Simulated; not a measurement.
# Si4O8, a composed functional: a self-consistent calculation at fixed positions

Program: an electronic-structure code (development build), plane waves with its own PAW datasets. The cell matches entry 8104538 of the Crystallography Open Database, at 1.030 times its volume per atom.

## Input

Lengths are in Å, energies in eV and positions fractional. Keys for the starting density, mixing and convergence are left out.

```yaml
crystal:
  lattice:
    - [4.41466316, 2.54870796, 0.0]
    - [4.41466316, -2.54870796, 0.0]
    - [0.0, 0.0, -8.34453146]
  atoms:
    - { symbol: Si, position: [0.6772, 0.6574, 0.8122] }
    - { symbol: Si, position: [0.3228, 0.3426, 0.3122] }
    - { symbol: Si, position: [0.6574, 0.6772, 0.1878] }
    - { symbol: Si, position: [0.3426, 0.3228, 0.6878] }
    - { symbol: O, position: [0.3275, 0.3275, 0.5] }
    - { symbol: O, position: [0.6725, 0.6725, 0.0] }
    - { symbol: O, position: [0.5252, 0.4748, 0.75] }
    - { symbol: O, position: [0.4748, 0.5252, 0.25] }
    - { symbol: O, position: [0.5142, 0.9832, 0.7451] }
    - { symbol: O, position: [0.4858, 0.0168, 0.2451] }
    - { symbol: O, position: [0.9832, 0.5142, 0.2549] }
    - { symbol: O, position: [0.0168, 0.4858, 0.7549] }
kpoints:
  mp_grid: { grid: [4, 4, 2], shift: [0.0, 0.0, 0.0] }
magnetization:
  spin_polarized: false
scf:
  occupations: { method: fermi_dirac, width: 0.0175 }
  lower_state_search: "off"
hamiltonian:
  pseudopotentials: { kind: paw }
  xc:
    exchange: { pbe: { weight: 1.0, kappa: 0.901, mu: 0.1297 } }
    correlation: pbesol
basis:
  ecutwfc: 420
```

## Result

- Free energy: -6996.7088 eV per cell, -583.0591 eV per atom (its zero depends on the PAW datasets)
- Energy extrapolated to zero smearing: -6996.7088 eV per cell
- Valence electrons: 64
- k-points at the start of the run: 14
- Spin: not polarised

Electrons near each atom are the smooth valence density's integral over a sphere (radii in Å: Si 1.40, O 0.95). The spheres may overlap, only waves up to 11 Å⁻¹ are summed, and the values aren't ionic charges.

| Atom | Electrons |
|---|---|
| Si 1 | 8.39 |
| Si 2 | 8.39 |
| Si 3 | 8.39 |
| Si 4 | 8.39 |
| O 5 | 6.06 |
| O 6 | 6.06 |
| O 7 | 6.06 |
| O 8 | 6.06 |
| O 9 | 6.07 |
| O 10 | 6.07 |
| O 11 | 6.07 |
| O 12 | 6.07 |

Long-wave Fourier components of the smooth valence density, as its integral over the cell times exp(-iG·r), in electrons:

| h k l | d, Å | Re | Im |
|---|---|---|---|
| 1 1 0 | 4.415 | -20.7 | 0.00 |
| 0 1 0 | 4.415 | -19.5 | 0.00 |
| 1 0 0 | 4.415 | -19.5 | 0.00 |
| 0 0 2 | 4.172 | -26.1 | 0.00 |
| 1 1 1 | 3.902 | 0.00 | -10.6 |
| 1 1 -1 | 3.902 | 0.00 | -10.6 |
| 0 1 1 | 3.902 | 1.65 | 11.2 |
| 0 1 -1 | 3.902 | -1.65 | 11.2 |
| 1 0 1 | 3.902 | -1.65 | 11.2 |
| 1 0 -1 | 3.902 | 1.65 | 11.2 |
| 1 1 2 | 3.032 | 5.28 | 0.00 |
| 1 1 -2 | 3.032 | 5.28 | 0.00 |
| 0 1 2 | 3.032 | 6.05 | -1.25 |
| 0 1 -2 | 3.032 | 6.05 | 1.25 |

This state isn't known to be the ground state.
